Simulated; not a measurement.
# Cu2O4Cs2, r2SCAN +U: a self-consistent calculation at fixed positions

Program: an electronic-structure code (development build), plane waves with its own PAW datasets. The cell matches entry 1527507 of the Crystallography Open Database, at 1.005 times its volume per atom.

## Input

Lengths are in Å, energies in eV and positions fractional. Keys for the starting density, mixing and convergence are left out.

```yaml
crystal:
  lattice:
    - [2.61461894, 6.10578638, 0.0]
    - [2.61461894, -6.10578638, 0.0]
    - [0.0, 0.0, -5.43960952]
  atoms:
    - { symbol: Cu, position: [0.0, 0.0, 0.75] }
    - { symbol: Cu, position: [0.0, 0.0, 0.25] }
    - { symbol: O, position: [0.103, 0.897, 0.0] }
    - { symbol: O, position: [0.897, 0.103, 0.5] }
    - { symbol: O, position: [0.897, 0.103, 0.0] }
    - { symbol: O, position: [0.103, 0.897, 0.5] }
    - { symbol: Cs, position: [0.319, 0.681, 0.75] }
    - { symbol: Cs, position: [0.681, 0.319, 0.25] }
kpoints:
  mp_grid: { grid: [4, 4, 4], shift: [0.0, 0.0, 0.0] }
magnetization:
  spin_polarized: false
scf:
  occupations: { method: tetrahedron }
hamiltonian:
  pseudopotentials: { kind: paw }
  xc: r2scan
  hubbard:
    projectors: all-electron-ortho-atomic
    sites: [{ species: Cu, l: d, u_eff: 5.1 }]
basis:
  ecutwfc: 500
```

## Result

- Free energy: -26904.5147 eV per cell, -3363.0643 eV per atom (its zero depends on the PAW datasets)
- Valence electrons: 80
- k-points at the start of the run: 21
- Spin: not polarised

Electrons near each atom are the smooth valence density's integral over a sphere (radii in Å: Cu 1.40, O 0.95, Cs 1.40). The spheres may overlap, only waves up to 11 Å⁻¹ are summed, and the values aren't ionic charges.

| Atom | Electrons |
|---|---|
| Cu 1 | 19.73 |
| Cu 2 | 19.73 |
| O 3 | 5.62 |
| O 4 | 5.62 |
| O 5 | 5.62 |
| O 6 | 5.62 |
| Cs 7 | 6.70 |
| Cs 8 | 6.70 |

Eigenvalues of the Hubbard occupation matrices (for one spin):

- Cu 1 3d: 0.65 0.98 0.99 1.00 1.00
- Cu 2 3d: 0.65 0.98 0.99 1.00 1.00

Long-wave Fourier components of the smooth valence density, as its integral over the cell times exp(-iG·r), in electrons:

| h k l | d, Å | Re | Im |
|---|---|---|---|
| 1 -1 0 | 6.106 | 32.6 | 0.00 |
| 0 1 0 | 4.807 | 46.4 | 0.00 |
| 1 0 0 | 4.807 | 46.4 | 0.00 |
| 1 -1 1 | 4.062 | -7.34 | 0.00 |
| 1 -1 -1 | 4.062 | 7.34 | 0.00 |
| 0 1 1 | 3.602 | -7.48 | 0.00 |
| 0 1 -1 | 3.602 | 7.48 | 0.00 |
| 1 0 1 | 3.602 | 7.48 | 0.00 |
| 1 0 -1 | 3.602 | -7.48 | 0.00 |
| 1 -2 0 | 3.212 | 29.3 | 0.00 |
| 2 -1 0 | 3.212 | 29.3 | 0.00 |
| 2 -2 0 | 3.053 | 12.3 | 0.00 |
| 1 -2 1 | 2.766 | -1.32 | 0.00 |
| 1 -2 -1 | 2.766 | 1.32 | 0.00 |

This state isn't known to be the ground state.
